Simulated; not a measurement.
# O4C4H2Li2, a composed functional: a self-consistent calculation at fixed positions

Program: an electronic-structure code (development build), plane waves with its own PAW datasets. The cell is a slab in vacuum. It was generated, and needn't be a real material.

## Input

Lengths are in Å, energies in eV and positions fractional. Keys for the starting density, mixing and convergence are left out.

```yaml
crystal:
  lattice:
    - [4.991492, 0.0, 0.0]
    - [1.795744, 7.366959, 0.0]
    - [0.0, 0.0, 19.66604184]
  atoms:
    - { symbol: O, position: [0.902476, 0.725636, 0.51575949] }
    - { symbol: O, position: [0.304014, 0.287206, 0.5508414] }
    - { symbol: O, position: [0.314428, 0.648793, 0.46422523] }
    - { symbol: O, position: [0.749819, 0.356541, 0.43221712] }
    - { symbol: C, position: [0.135506, 0.756873, 0.50056553] }
    - { symbol: C, position: [0.071639, 0.25604, 0.56778288] }
    - { symbol: C, position: [0.193426, 0.939855, 0.52012987] }
    - { symbol: C, position: [0.006394, 0.078929, 0.54741215] }
    - { symbol: H, position: [0.408332, 0.954303, 0.51053763] }
    - { symbol: H, position: [0.798594, 0.060324, 0.55909039] }
    - { symbol: Li, position: [0.701621, 0.624545, 0.4415144] }
    - { symbol: Li, position: [0.358871, 0.380401, 0.45640385] }
kpoints:
  mp_grid: { grid: [4, 3, 1], shift: [0.5, 0.5, 0.0] }
magnetization:
  spin_polarized: false
scf:
  occupations: { method: fermi_dirac }
  lower_state_search: "off"
hamiltonian:
  pseudopotentials: { kind: paw }
  xc: { exchange: r2scan, correlation: pbesol }
efield:
  axis: 3
  dipole_correction: true
  amplitude: -0.195
basis:
  ecutwfc: 500
```

## Result

- Free energy: -3727.2336 eV per cell, -310.6028 eV per atom (its zero depends on the PAW datasets)
- Energy extrapolated to zero smearing: -3727.0848 eV per cell
- Valence electrons: 48
- k-points at the start of the run: 6
- Spin: not polarised

Electrons near each atom are the smooth valence density's integral over a sphere (radii in Å: O 0.95, C 1.06, H 0.66, Li 1.40). The spheres may overlap, only waves up to 11 Å⁻¹ are summed, and the values aren't ionic charges.

| Atom | Electrons |
|---|---|
| O 1 | 5.96 |
| O 2 | 5.83 |
| O 3 | 5.99 |
| O 4 | 5.41 |
| C 5 | 5.43 |
| C 6 | 4.39 |
| C 7 | 4.53 |
| C 8 | 4.56 |
| H 9 | 0.84 |
| H 10 | 0.86 |
| Li 11 | 3.09 |
| Li 12 | 3.01 |

Long-wave Fourier components of the smooth valence density, as its integral over the cell times exp(-iG·r), in electrons:

| h k l | d, Å | Re | Im |
|---|---|---|---|
| 0 0 1 | 19.666 | -45.5 | 0.57 |
| 0 0 2 | 9.833 | 38.7 | -1.09 |
| 0 1 0 | 7.367 | -4.86 | -0.30 |
| 0 1 1 | 6.899 | 6.61 | 3.89 |
| 0 1 -1 | 6.899 | 2.15 | -5.14 |
| 0 0 3 | 6.555 | -28.9 | 1.52 |
| 0 1 2 | 5.896 | -7.16 | -5.16 |
| 0 1 -2 | 5.896 | 1.04 | 11.4 |
| 0 0 4 | 4.917 | 18.1 | -1.88 |
| 0 1 3 | 4.897 | 6.54 | 4.29 |
| 0 1 -3 | 4.897 | -4.13 | -17.2 |
| 1 0 0 | 4.849 | 7.09 | -7.17 |
| 1 0 1 | 4.708 | -3.37 | 10.4 |
| 1 0 -1 | 4.708 | -10.2 | 3.98 |

This state isn't known to be the ground state.
